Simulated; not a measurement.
# B7N3, PBE: a self-consistent calculation at fixed positions

Program: an electronic-structure code (development build), plane waves with its own PAW datasets. The cell is a known structure type with other elements put in, at an estimated volume. It was generated, and needn't be a real material.

## Input

Lengths are in Å, energies in eV and positions fractional. Keys for the starting density, mixing and convergence are left out.

```yaml
crystal:
  lattice:
    - [2.865888, 0.0, 0.0]
    - [1.432944, -8.51994, 0.0]
    - [0.0, 0.0, -2.81615]
  atoms:
    - { symbol: B, position: [0.205, 0.59, 0.5] }
    - { symbol: B, position: [0.795, 0.41, 0.5] }
    - { symbol: B, position: [0.095, 0.81, 0.0] }
    - { symbol: B, position: [0.905, 0.19, 0.0] }
    - { symbol: "N", position: [0.0, 0.0, 0.5] }
    - { symbol: B, position: [0.403, 0.194, 0.5] }
    - { symbol: B, position: [0.597, 0.806, 0.5] }
    - { symbol: B, position: [0.5, 0.0, 0.0] }
    - { symbol: "N", position: [0.317, 0.366, 0.0] }
    - { symbol: "N", position: [0.683, 0.634, 0.0] }
kpoints:
  mp_grid: { grid: [6, 2, 6], shift: [0.5, 0.5, 0.0] }
magnetization:
  spin_polarized: false
scf:
  occupations: { method: fermi_dirac }
  lower_state_search: "off"
hamiltonian:
  pseudopotentials: { kind: paw }
  xc: pbe
basis:
  ecutwfc: 420
```

## Result

- Free energy: -2220.9286 eV per cell, -222.0929 eV per atom (its zero depends on the PAW datasets)
- Energy extrapolated to zero smearing: -2220.8723 eV per cell
- Valence electrons: 36
- k-points at the start of the run: 24
- Spin: not polarised

Electrons near each atom are the smooth valence density's integral over a sphere (radii in Å: B 1.15, N 1.02). The spheres may overlap, only waves up to 11 Å⁻¹ are summed, and the values aren't ionic charges.

| Atom | Electrons |
|---|---|
| B 1 | 2.54 |
| B 2 | 2.54 |
| B 3 | 2.86 |
| B 4 | 2.86 |
| N 5 | 4.73 |
| B 6 | 2.86 |
| B 7 | 2.86 |
| B 8 | 2.78 |
| N 9 | 4.70 |
| N 10 | 4.70 |

Long-wave Fourier components of the smooth valence density, as its integral over the cell times exp(-iG·r), in electrons:

| h k l | d, Å | Re | Im |
|---|---|---|---|
| 0 1 0 | 8.520 | 0.40 | 0.00 |
| 0 2 0 | 4.260 | 0.87 | 0.00 |
| 0 3 0 | 2.840 | 5.13 | 0.00 |
| 1 0 0 | 2.826 | 0.05 | 0.00 |
| 1 1 0 | 2.826 | 0.04 | 0.00 |
| 0 0 1 | 2.816 | 2.02 | 0.00 |
| 0 1 1 | 2.674 | -4.10 | 0.00 |
| 0 1 -1 | 2.674 | -4.10 | 0.00 |
| 1 2 0 | 2.559 | 6.05 | 0.00 |
| 1 -1 0 | 2.559 | 6.05 | 0.00 |
| 0 2 1 | 2.349 | -2.97 | 0.00 |
| 0 2 -1 | 2.349 | -2.97 | 0.00 |
| 1 3 0 | 2.193 | -1.19 | 0.00 |
| 1 -2 0 | 2.193 | -1.18 | 0.00 |

This state isn't known to be the ground state.
